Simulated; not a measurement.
# IKCs2Br6, PBEsol: a self-consistent calculation at fixed positions

Program: an electronic-structure code (development build), plane waves with its own PAW datasets. The cell is a known structure type with other elements put in, at an estimated volume. It was generated, and needn't be a real material.

## Input

Lengths are in Å, energies in eV and positions fractional. Keys for the starting density, mixing and convergence are left out.

```yaml
crystal:
  lattice:
    - [0.0, 5.724602, 5.724602]
    - [5.724602, 0.0, 5.724602]
    - [5.724602, 5.724602, 0.0]
  atoms:
    - { symbol: I, position: [0.0, 0.0, 0.0] }
    - { symbol: K, position: [0.5, 0.5, 0.5] }
    - { symbol: Cs, position: [0.25, 0.25, 0.25] }
    - { symbol: Cs, position: [0.75, 0.75, 0.75] }
    - { symbol: Br, position: [0.25055, 0.74945, 0.25055] }
    - { symbol: Br, position: [0.25055, 0.74945, 0.74945] }
    - { symbol: Br, position: [0.74945, 0.25055, 0.74945] }
    - { symbol: Br, position: [0.74945, 0.25055, 0.25055] }
    - { symbol: Br, position: [0.25055, 0.25055, 0.74945] }
    - { symbol: Br, position: [0.74945, 0.74945, 0.25055] }
kpoints:
  mp_grid: { grid: [3, 3, 3], shift: [0.0, 0.0, 0.0] }
magnetization:
  spin_polarized: false
scf:
  occupations: { method: fermi_dirac }
  lower_state_search: "off"
hamiltonian:
  pseudopotentials: { kind: paw }
  xc: pbesol
basis:
  ecutwfc: 420
```

## Result

- Free energy: -36547.7007 eV per cell, -3654.7701 eV per atom (its zero depends on the PAW datasets)
- Energy extrapolated to zero smearing: -36547.5755 eV per cell
- Valence electrons: 86
- k-points at the start of the run: 4
- Spin: not polarised

Electrons near each atom are the smooth valence density's integral over a sphere (radii in Å: I 1.40, K 1.40, Cs 1.40, Br 1.40). The spheres may overlap, only waves up to 11 Å⁻¹ are summed, and the values aren't ionic charges.

| Atom | Electrons |
|---|---|
| I 1 | 14.84 |
| K 2 | 8.02 |
| Cs 3 | 6.66 |
| Cs 4 | 6.66 |
| Br 5 | 6.03 |
| Br 6 | 6.03 |
| Br 7 | 6.03 |
| Br 8 | 6.03 |
| Br 9 | 6.03 |
| Br 10 | 6.03 |

Long-wave Fourier components of the smooth valence density, as its integral over the cell times exp(-iG·r), in electrons:

| h k l | d, Å | Re | Im |
|---|---|---|---|
| 0 0 1 | 6.610 | 6.99 | 0.00 |
| 0 1 0 | 6.610 | 6.99 | 0.00 |
| 1 0 0 | 6.610 | 6.99 | 0.00 |
| 1 1 1 | 6.610 | 6.99 | 0.00 |
| 0 1 1 | 5.725 | 20.0 | 0.00 |
| 1 0 1 | 5.725 | 20.0 | 0.00 |
| 1 1 0 | 5.725 | 20.0 | 0.00 |
| 1 2 1 | 4.048 | 19.2 | 0.00 |
| 2 1 1 | 4.048 | 19.2 | 0.00 |
| 0 1 -1 | 4.048 | 19.2 | 0.00 |
| 1 0 -1 | 4.048 | 19.2 | 0.00 |
| 1 1 2 | 4.048 | 19.2 | 0.00 |
| 1 -1 0 | 4.048 | 19.2 | 0.00 |
| 0 1 2 | 3.452 | 5.48 | 0.00 |

This state isn't known to be the ground state.
